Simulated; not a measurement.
# Er3Ge2NiAl3, a composed functional: a self-consistent calculation at fixed positions

Program: an electronic-structure code (development build), plane waves with its own PAW datasets. The cell is a slab in vacuum. It was generated, and needn't be a real material.

## Input

Lengths are in Å, energies in eV and positions fractional. Keys for the starting density, mixing and convergence are left out.

```yaml
crystal:
  lattice:
    - [8.07757, 0.0, 0.0]
    - [-2.977404, 6.202198, 0.0]
    - [0.0, 0.0, 15.704609]
  atoms:
    - { symbol: Er, position: [0.118897, 0.493158, 0.069612] }
    - { symbol: Er, position: [0.716157, 0.108851, 0.179131] }
    - { symbol: Er, position: [0.825113, 0.742361, 0.154861] }
    - { symbol: Ge, position: [0.747446, 0.370206, 0.054028] }
    - { symbol: Ge, position: [0.505057, 0.782349, 0.120173] }
    - { symbol: Ni, position: [0.063572, 0.061414, 0.08481] }
    - { symbol: Al, position: [0.766696, 0.99687, 0.009508] }
    - { symbol: Al, position: [0.474465, 0.363101, 0.144821] }
    - { symbol: Al, position: [0.298074, 0.905304, 0.166622] }
kpoints:
  mp_grid: { grid: [3, 3, 1], shift: [0.5, 0.0, 0.0] }
magnetization:
  spin_polarized: false
scf:
  occupations: { method: gaussian, width: 0.1698 }
  lower_state_search: "off"
hamiltonian:
  pseudopotentials: { kind: paw }
  xc:
    exchange: { pbe: { weight: 1.0, kappa: 1.061, mu: 0.1006 } }
    correlation: pbesol
basis:
  ecutwfc: 420
```

## Result

- Free energy: -51663.7382 eV per cell, -5740.4154 eV per atom (its zero depends on the PAW datasets)
- Energy extrapolated to zero smearing: -51663.2558 eV per cell
- Valence electrons: 121
- k-points at the start of the run: 5
- Spin: not polarised

Electrons near each atom are the smooth valence density's integral over a sphere (radii in Å: Er 1.40, Ge 1.40, Ni 1.38, Al 1.40). The spheres may overlap, only waves up to 11 Å⁻¹ are summed, and the values aren't ionic charges.

| Atom | Electrons |
|---|---|
| Er 1 | 20.01 |
| Er 2 | 20.37 |
| Er 3 | 20.20 |
| Ge 4 | 13.04 |
| Ge 5 | 13.39 |
| Ni 6 | 17.43 |
| Al 7 | 1.93 |
| Al 8 | 1.86 |
| Al 9 | 2.02 |

Long-wave Fourier components of the smooth valence density, as its integral over the cell times exp(-iG·r), in electrons:

| h k l | d, Å | Re | Im |
|---|---|---|---|
| 0 0 1 | 15.705 | 85.4 | -74.3 |
| 0 0 2 | 7.852 | 12.8 | -91.8 |
| 1 0 0 | 7.282 | 19.4 | 30.4 |
| 1 0 1 | 6.606 | 44.3 | 7.40 |
| 1 0 -1 | 6.606 | -6.49 | 20.5 |
| 1 -1 0 | 6.239 | -6.21 | 19.0 |
| 0 1 0 | 6.202 | 6.60 | 2.83 |
| 1 -1 1 | 5.798 | 7.70 | 14.8 |
| 1 -1 -1 | 5.798 | -16.8 | 11.4 |
| 0 1 1 | 5.769 | 4.21 | -12.3 |
| 0 1 -1 | 5.769 | -8.91 | 11.1 |
| 1 0 2 | 5.339 | 36.8 | -30.6 |
| 1 0 -2 | 5.339 | -5.66 | -2.18 |
| 0 0 3 | 5.235 | -35.6 | -55.4 |

This state isn't known to be the ground state.
